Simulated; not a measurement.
# Pt2Si3, PBE0 with spin-orbit coupling: a self-consistent calculation at fixed positions

Program: an electronic-structure code (development build), plane waves with its own PAW datasets. The cell is a known structure type with other elements put in, then strained and with its atoms displaced. It was generated, and needn't be a real material.

## Input

Lengths are in Å, energies in eV and positions fractional. Keys for the starting density, mixing and convergence are left out.

```yaml
crystal:
  lattice:
    - [4.057208, 4.3e-05, -0.005123]
    - [-2.028567, 3.50065, -0.000645]
    - [-0.006277, -0.004537, 4.963516]
  atoms:
    - { symbol: Pt, position: [0.336351, 0.704276, 0.209862] }
    - { symbol: Pt, position: [0.667635, 0.339803, 0.843387] }
    - { symbol: Si, position: [0.030238, 0.026977, 0.007456] }
    - { symbol: Si, position: [0.290245, 0.642271, 0.618965] }
    - { symbol: Si, position: [0.660446, 0.347859, 0.359262] }
kpoints:
  mp_grid: { grid: [3, 3, 2], shift: [0, 0, 0] }
magnetization:
  noncollinear: true
  spin_orbit: true
scf:
  occupations: { method: fermi_dirac, width: 0.0119 }
hamiltonian:
  pseudopotentials: { kind: paw_fr }
  xc: pbe0
basis:
  ecutwfc: 420
```

## Result

The hybrid ran on the mesh above. Its free energy and density were then corrected to a 5×5×4 mesh, by adding the change that a PBE run showed between the two meshes.

- Free energy: -26977.3413 eV per cell, -5395.4683 eV per atom (its zero depends on the PAW datasets)
- Valence electrons: 48
- k-points at the start of the run: 10
- Spin: spinor wavefunctions, with every site's spin moment under 0.01 μB

Electrons near each atom are the smooth valence density's integral over a sphere (radii in Å: Pt 1.40, Si 1.40). The spheres may overlap, only waves up to 11 Å⁻¹ are summed, and the values aren't ionic charges.

| Atom | Electrons |
|---|---|
| Pt 1 | 17.78 |
| Pt 2 | 17.54 |
| Si 3 | 3.83 |
| Si 4 | 4.23 |
| Si 5 | 3.92 |

Long-wave Fourier components of the smooth valence density, as the integral over the cell of the density times exp(-iG·r), in electrons:

| h k l | d, Å | Re | Im |
|---|---|---|---|
| 0 0 1 | 4.963 | 10.9 | -2.34 |
| 1 0 0 | 3.510 | -12.2 | -0.32 |
| 1 -1 0 | 3.510 | -14.1 | -2.03 |
| 0 1 0 | 3.501 | -10.4 | 1.08 |
| 1 0 -1 | 2.870 | 12.3 | 1.69 |
| 1 -1 -1 | 2.868 | -16.8 | -5.85 |
| 1 -1 1 | 2.864 | 11.1 | -0.64 |
| 0 1 -1 | 2.863 | -18.1 | -0.83 |
| 1 0 1 | 2.862 | -17.8 | 3.90 |
| 0 1 1 | 2.858 | 13.8 | -4.45 |
| 0 0 2 | 2.482 | -10.8 | 3.94 |
| 1 0 -2 | 2.029 | 12.1 | 4.08 |
| 2 -1 0 | 2.029 | 12.9 | 1.50 |
| 1 -1 -2 | 2.028 | -2.42 | -1.23 |

This state isn't known to be the ground state.
